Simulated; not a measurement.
# KMg7S8, r2SCAN: a self-consistent calculation at fixed positions

Program: an electronic-structure code (development build), plane waves with its own PAW datasets. The cell is a crystal's, with a point defect. It was generated, and needn't be a real material.

## Input

Lengths are in Å, energies in eV and positions fractional. Keys for the starting density, mixing and convergence are left out.

```yaml
crystal:
  lattice:
    - [0.0, 5.2296298, 5.2296298]
    - [5.2296298, 0.0, 5.2296298]
    - [5.2296298, 5.2296298, 0.0]
  atoms:
    - { symbol: K, position: [0.0, 0.0, 0.0] }
    - { symbol: Mg, position: [0.0, 0.0, 0.5] }
    - { symbol: Mg, position: [0.0, 0.5, 0.0] }
    - { symbol: Mg, position: [0.0, 0.5, 0.5] }
    - { symbol: Mg, position: [0.5, 0.0, 0.0] }
    - { symbol: Mg, position: [0.5, 0.0, 0.5] }
    - { symbol: Mg, position: [0.5, 0.5, 0.0] }
    - { symbol: Mg, position: [0.5, 0.5, 0.5] }
    - { symbol: S, position: [0.25, 0.25, 0.25] }
    - { symbol: S, position: [0.25, 0.25, 0.75], spin: 0.1667 }
    - { symbol: S, position: [0.25, 0.75, 0.25], spin: 0.1667 }
    - { symbol: S, position: [0.25, 0.75, 0.75], spin: 0.1667 }
    - { symbol: S, position: [0.75, 0.25, 0.25], spin: 0.1667 }
    - { symbol: S, position: [0.75, 0.25, 0.75], spin: 0.1667 }
    - { symbol: S, position: [0.75, 0.75, 0.25], spin: 0.1667 }
    - { symbol: S, position: [0.75, 0.75, 0.75] }
kpoints:
  mp_grid: { grid: [3, 3, 3], shift: [0.0, 0.0, 0.0] }
magnetization:
  spin_polarized: true
scf:
  occupations: { method: fermi_dirac, width: 0.0655 }
hamiltonian:
  pseudopotentials: { kind: paw }
  xc: r2scan
basis:
  ecutwfc: 500
```

## Result

- Free energy: -22296.3338 eV per cell, -1393.5209 eV per atom (its zero depends on the PAW datasets)
- Energy extrapolated to zero smearing: -22296.2945 eV per cell
- Valence electrons: 127
- k-points at the start of the run: 4
- Spin: collinear, with every site's spin moment under 0.01 μB

Electrons near each atom are the smooth valence density's integral over a sphere (radii in Å: K 1.40, Mg 1.40, S 1.32). The spheres may overlap, only waves up to 11 Å⁻¹ are summed, and the values aren't ionic charges.

| Atom | Electrons |
|---|---|
| K 1 | 8.29 |
| Mg 2 | 8.93 |
| Mg 3 | 8.93 |
| Mg 4 | 8.93 |
| Mg 5 | 8.93 |
| Mg 6 | 8.93 |
| Mg 7 | 8.93 |
| Mg 8 | 8.98 |
| S 9 | 5.48 |
| S 10 | 5.46 |
| S 11 | 5.46 |
| S 12 | 5.46 |
| S 13 | 5.46 |
| S 14 | 5.46 |
| S 15 | 5.46 |
| S 16 | 5.48 |

Long-wave Fourier components of the smooth valence density, as its integral over the cell times exp(-iG·r), in electrons:

| h k l | d, Å | Re | Im |
|---|---|---|---|
| 1 1 1 | 6.039 | -1.28 | 0.00 |
| 0 0 1 | 6.039 | -1.28 | 0.00 |
| 0 1 0 | 6.039 | -1.28 | 0.00 |
| 1 0 0 | 6.039 | -1.28 | 0.00 |
| 0 1 1 | 5.230 | -1.25 | 0.00 |
| 1 0 1 | 5.230 | -1.25 | 0.00 |
| 1 1 0 | 5.230 | -1.25 | 0.00 |
| 1 2 1 | 3.698 | -1.60 | 0.00 |
| 2 1 1 | 3.698 | -1.60 | 0.00 |
| 0 1 -1 | 3.698 | -1.60 | 0.00 |
| 1 0 -1 | 3.698 | -1.60 | 0.00 |
| 1 1 2 | 3.698 | -1.60 | 0.00 |
| 1 -1 0 | 3.698 | -1.60 | 0.00 |
| 0 1 2 | 3.154 | -1.90 | 0.00 |

This state isn't known to be the ground state.
